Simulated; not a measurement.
# Mn10As10Zn5, a composed functional: a self-consistent calculation at fixed positions

Program: an electronic-structure code (development build), plane waves with its own PAW datasets. The cell is a slab in vacuum. It was generated, and needn't be a real material.

## Input

Lengths are in Å, energies in eV and positions fractional. Keys for the starting density, mixing and convergence are left out.

```yaml
crystal:
  lattice:
    - [3.978365, 0.0, 0.0]
    - [0.089418, -6.546406, 0.0]
    - [0.0, 0.0, 33.6435963]
  atoms:
    - { symbol: Mn, position: [0.931441, 0.374486, 0.32263666] }
    - { symbol: Mn, position: [0.433135, 0.389749, 0.42745368] }
    - { symbol: Mn, position: [0.939183, 0.389751, 0.5340021] }
    - { symbol: Mn, position: [0.468392, 0.391578, 0.64233056] }
    - { symbol: Mn, position: [0.966208, 0.393396, 0.74735162] }
    - { symbol: Mn, position: [0.424685, 0.629302, 0.28942472] }
    - { symbol: Mn, position: [0.929593, 0.634125, 0.39315375] }
    - { symbol: Mn, position: [0.449783, 0.642842, 0.50018148] }
    - { symbol: Mn, position: [0.941553, 0.649305, 0.6035024] }
    - { symbol: Mn, position: [0.4603, 0.647692, 0.71170234] }
    - { symbol: As, position: [0.912042, 0.774998, 0.32464593] }
    - { symbol: As, position: [0.431778, 0.781409, 0.42778277] }
    - { symbol: As, position: [0.955765, 0.790963, 0.53547823] }
    - { symbol: As, position: [0.452892, 0.790807, 0.6419294] }
    - { symbol: As, position: [0.952658, 0.797232, 0.74650936] }
    - { symbol: As, position: [0.417768, 0.235737, 0.28858594] }
    - { symbol: As, position: [0.933905, 0.242993, 0.39506055] }
    - { symbol: As, position: [0.443517, 0.251016, 0.49868191] }
    - { symbol: As, position: [0.955481, 0.254995, 0.60606999] }
    - { symbol: As, position: [0.459481, 0.244356, 0.71109453] }
    - { symbol: Zn, position: [0.928609, 0.001538, 0.25264838] }
    - { symbol: Zn, position: [0.426231, 0.005361, 0.35926974] }
    - { symbol: Zn, position: [0.938479, 0.010504, 0.46645637] }
    - { symbol: Zn, position: [0.442445, 0.026025, 0.56772547] }
    - { symbol: Zn, position: [0.956531, 0.023814, 0.67517867] }
kpoints:
  mp_grid: { grid: [5, 3, 1], shift: [0.0, 0.5, 0.0] }
magnetization:
  spin_polarized: false
scf:
  occupations: { method: cold, width: 0.0575 }
  lower_state_search: "off"
hamiltonian:
  pseudopotentials: { kind: paw }
  xc: { exchange: { slater: 0.31, pbe: 0.69 }, correlation: pbe }
efield:
  axis: 3
  dipole_correction: true
  amplitude: 0.192
basis:
  ecutwfc: 420
```

## Result

- Free energy: -103332.7558 eV per cell, -4133.3102 eV per atom (its zero depends on the PAW datasets)
- Energy extrapolated to zero smearing: -103332.7549 eV per cell
- Valence electrons: 360
- k-points at the start of the run: 8
- Spin: not polarised

Electrons near each atom are the smooth valence density's integral over a sphere (radii in Å: Mn 1.40, As 1.40, Zn 1.40). The spheres may overlap, only waves up to 11 Å⁻¹ are summed, and the values aren't ionic charges.

| Atom | Electrons |
|---|---|
| Mn 1 | 14.35 |
| Mn 2 | 14.38 |
| Mn 3 | 14.34 |
| Mn 4 | 14.35 |
| Mn 5 | 14.11 |
| Mn 6 | 14.17 |
| Mn 7 | 14.40 |
| Mn 8 | 14.32 |
| Mn 9 | 14.31 |
| Mn 10 | 14.31 |
| As 11 | 14.12 |
| As 12 | 14.11 |
| As 13 | 14.16 |
| As 14 | 14.08 |
| As 15 | 13.90 |
| As 16 | 14.04 |
| As 17 | 14.13 |
| As 18 | 14.14 |
| As 19 | 14.11 |
| As 20 | 14.08 |
| Zn 21 | 10.88 |
| Zn 22 | 11.00 |
| Zn 23 | 10.99 |
| Zn 24 | 10.99 |
| Zn 25 | 11.02 |

Long-wave Fourier components of the smooth valence density, as its integral over the cell times exp(-iG·r), in electrons:

| h k l | d, Å | Re | Im |
|---|---|---|---|
| 0 0 1 | 33.644 | -216 | 11.4 |
| 0 0 2 | 16.822 | -19.4 | 3.23 |
| 0 0 3 | 11.214 | 70.0 | -13.1 |
| 0 0 4 | 8.411 | 19.6 | -4.94 |
| 0 0 5 | 6.729 | -41.2 | 15.1 |
| 0 1 0 | 6.546 | -24.0 | 2.24 |
| 0 1 1 | 6.426 | 11.9 | -11.4 |
| 0 1 -1 | 6.426 | 19.2 | 9.64 |
| 0 1 2 | 6.101 | -0.33 | -3.82 |
| 0 1 -2 | 6.101 | 1.30 | 3.56 |
| 0 1 3 | 5.654 | -2.67 | 11.8 |
| 0 1 -3 | 5.654 | -10.7 | -13.5 |
| 0 0 6 | 5.607 | -18.1 | 5.44 |
| 0 1 4 | 5.166 | 1.49 | 4.83 |

This state isn't known to be the ground state.
